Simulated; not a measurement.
# As4Nd2Ni4, a composed functional: a self-consistent calculation at fixed positions

Program: an electronic-structure code (development build), plane waves with its own PAW datasets. The cell is strained, with displaced atoms. It was generated, and needn't be a real material.

## Input

Lengths are in Å, energies in eV and positions fractional. Keys for the starting density, mixing and convergence are left out.

```yaml
crystal:
  lattice:
    - [4.172545, 0.105641, 0.155363]
    - [0.105641, 4.14355, -0.006284]
    - [0.378522, -0.015311, 10.052169]
  atoms:
    - { symbol: As, position: [0.770066, 0.246081, 0.488235] }
    - { symbol: As, position: [0.241313, 0.794092, 0.4889] }
    - { symbol: As, position: [0.265326, 0.261951, 0.879076] }
    - { symbol: As, position: [0.762021, 0.76545, 0.12489] }
    - { symbol: Nd, position: [0.218383, 0.18896, 0.232226] }
    - { symbol: Nd, position: [0.762712, 0.75436, 0.759395] }
    - { symbol: Ni, position: [0.741474, 0.297697, 0.009826] }
    - { symbol: Ni, position: [0.209786, 0.722949, 0.009189] }
    - { symbol: Ni, position: [0.250495, 0.259545, 0.615063] }
    - { symbol: Ni, position: [0.738901, 0.722995, 0.37035] }
kpoints:
  mp_grid: { grid: [4, 4, 2], shift: [0.0, 0.5, 0.5] }
magnetization:
  spin_polarized: false
scf:
  occupations: { method: fermi_dirac }
  lower_state_search: "off"
hamiltonian:
  pseudopotentials: { kind: paw }
  xc: { exchange: rpw86, correlation: pbe }
basis:
  ecutwfc: 420
```

## Result

- Free energy: -57806.6830 eV per cell, -5780.6683 eV per atom (its zero depends on the PAW datasets)
- Energy extrapolated to zero smearing: -57806.0933 eV per cell
- Valence electrons: 160
- k-points at the start of the run: 16
- Spin: not polarised

Electrons near each atom are the smooth valence density's integral over a sphere (radii in Å: As 1.40, Nd 1.40, Ni 1.38). The spheres may overlap, only waves up to 11 Å⁻¹ are summed, and the values aren't ionic charges.

| Atom | Electrons |
|---|---|
| As 1 | 14.30 |
| As 2 | 14.31 |
| As 3 | 14.29 |
| As 4 | 14.59 |
| Nd 5 | 11.61 |
| Nd 6 | 11.50 |
| Ni 7 | 17.87 |
| Ni 8 | 18.01 |
| Ni 9 | 17.82 |
| Ni 10 | 17.96 |

Long-wave Fourier components of the smooth valence density, as its integral over the cell times exp(-iG·r), in electrons:

| h k l | d, Å | Re | Im |
|---|---|---|---|
| 0 0 1 | 10.031 | 3.96 | -5.52 |
| 0 0 2 | 5.016 | 38.8 | -1.20 |
| 1 0 0 | 4.160 | 6.37 | 0.49 |
| 0 1 0 | 4.139 | -3.22 | 0.44 |
| 1 0 1 | 3.949 | 22.1 | -1.11 |
| 0 1 -1 | 3.834 | -28.0 | 4.31 |
| 0 1 1 | 3.819 | 13.0 | -1.52 |
| 1 0 -1 | 3.744 | -18.8 | 2.84 |
| 0 0 3 | 3.344 | 7.80 | -6.83 |
| 1 0 2 | 3.327 | -6.79 | -6.15 |
| 0 1 -2 | 3.202 | 2.88 | -0.94 |
| 0 1 2 | 3.183 | -15.3 | -6.33 |
| 1 0 -2 | 3.090 | 12.0 | 0.02 |
| 1 1 0 | 3.012 | -13.2 | -2.83 |

This state isn't known to be the ground state.
